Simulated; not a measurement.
# O8Cs4Ge2Ca2, PBE: a self-consistent calculation at fixed positions

Program: an electronic-structure code (development build), plane waves with its own PAW datasets. The cell is a known structure type with other elements put in, at an estimated volume. It was generated, and needn't be a real material.

## Input

Lengths are in Å, energies in eV and positions fractional. Keys for the starting density, mixing and convergence are left out.

```yaml
crystal:
  lattice:
    - [6.073628, 0.0, 0.0]
    - [3.036814, -6.229441, 0.0]
    - [0.0, 0.0, -8.347675]
  atoms:
    - { symbol: O, position: [0.3648, 0.2704, 0.3687] }
    - { symbol: O, position: [0.6352, 0.7296, 0.8687] }
    - { symbol: Cs, position: [0.3953, 0.2094, 0.0] }
    - { symbol: Cs, position: [0.6047, 0.7906, 0.5] }
    - { symbol: O, position: [0.1687, 0.6626, 0.5136] }
    - { symbol: O, position: [0.8313, 0.3374, 0.0136] }
    - { symbol: Ge, position: [0.3031, 0.3938, 0.5543] }
    - { symbol: Ge, position: [0.6969, 0.6062, 0.0543] }
    - { symbol: Ca, position: [0.7932, 0.4136, 0.7661] }
    - { symbol: Ca, position: [0.2068, 0.5864, 0.2661] }
    - { symbol: O, position: [0.1039, 0.3212, 0.6587] }
    - { symbol: O, position: [0.8961, 0.6788, 0.1587] }
    - { symbol: O, position: [0.5749, 0.3212, 0.6587] }
    - { symbol: O, position: [0.4251, 0.6788, 0.1587] }
    - { symbol: Cs, position: [0.9357, 0.1286, 0.3484] }
    - { symbol: Cs, position: [0.0643, 0.8714, 0.8484] }
kpoints:
  mp_grid: { grid: [4, 3, 2], shift: [0.5, 0.0, 0.0] }
magnetization:
  spin_polarized: false
scf:
  occupations: { method: gaussian, width: 0.0445 }
  lower_state_search: "off"
hamiltonian:
  pseudopotentials: { kind: paw }
  xc: pbe
basis:
  ecutwfc: 420
```

## Result

- Free energy: -39455.3991 eV per cell, -2465.9624 eV per atom (its zero depends on the PAW datasets)
- Energy extrapolated to zero smearing: -39455.3991 eV per cell
- Valence electrons: 132
- k-points at the start of the run: 12
- Spin: not polarised

Electrons near each atom are the smooth valence density's integral over a sphere (radii in Å: O 0.95, Cs 1.40, Ge 1.40, Ca 1.40). The spheres may overlap, only waves up to 11 Å⁻¹ are summed, and the values aren't ionic charges.

| Atom | Electrons |
|---|---|
| O 1 | 5.76 |
| O 2 | 5.76 |
| Cs 3 | 6.70 |
| Cs 4 | 6.70 |
| O 5 | 5.79 |
| O 6 | 5.79 |
| Ge 7 | 15.49 |
| Ge 8 | 15.49 |
| Ca 9 | 9.54 |
| Ca 10 | 9.54 |
| O 11 | 5.80 |
| O 12 | 5.80 |
| O 13 | 5.80 |
| O 14 | 5.80 |
| Cs 15 | 6.70 |
| Cs 16 | 6.70 |

Long-wave Fourier components of the smooth valence density, as its integral over the cell times exp(-iG·r), in electrons:

| h k l | d, Å | Re | Im |
|---|---|---|---|
| 0 1 0 | 6.229 | -38.8 | 0.00 |
| 1 0 0 | 5.460 | -5.05 | 0.00 |
| 1 1 0 | 5.460 | -5.05 | 0.00 |
| 0 1 1 | 4.992 | 14.0 | 15.5 |
| 0 1 -1 | 4.992 | -14.0 | 15.5 |
| 1 0 1 | 4.569 | -7.61 | 28.9 |
| 1 0 -1 | 4.569 | 7.61 | 28.9 |
| 1 1 1 | 4.569 | 7.61 | -28.9 |
| 1 1 -1 | 4.569 | -7.61 | -28.9 |
| 0 0 2 | 4.174 | 10.5 | -12.4 |
| 0 1 2 | 3.467 | -2.94 | 20.5 |
| 0 1 -2 | 3.467 | -2.94 | -20.5 |
| 1 2 0 | 3.428 | 13.5 | 0.00 |
| 1 -1 0 | 3.428 | 13.5 | 0.00 |

This state isn't known to be the ground state.
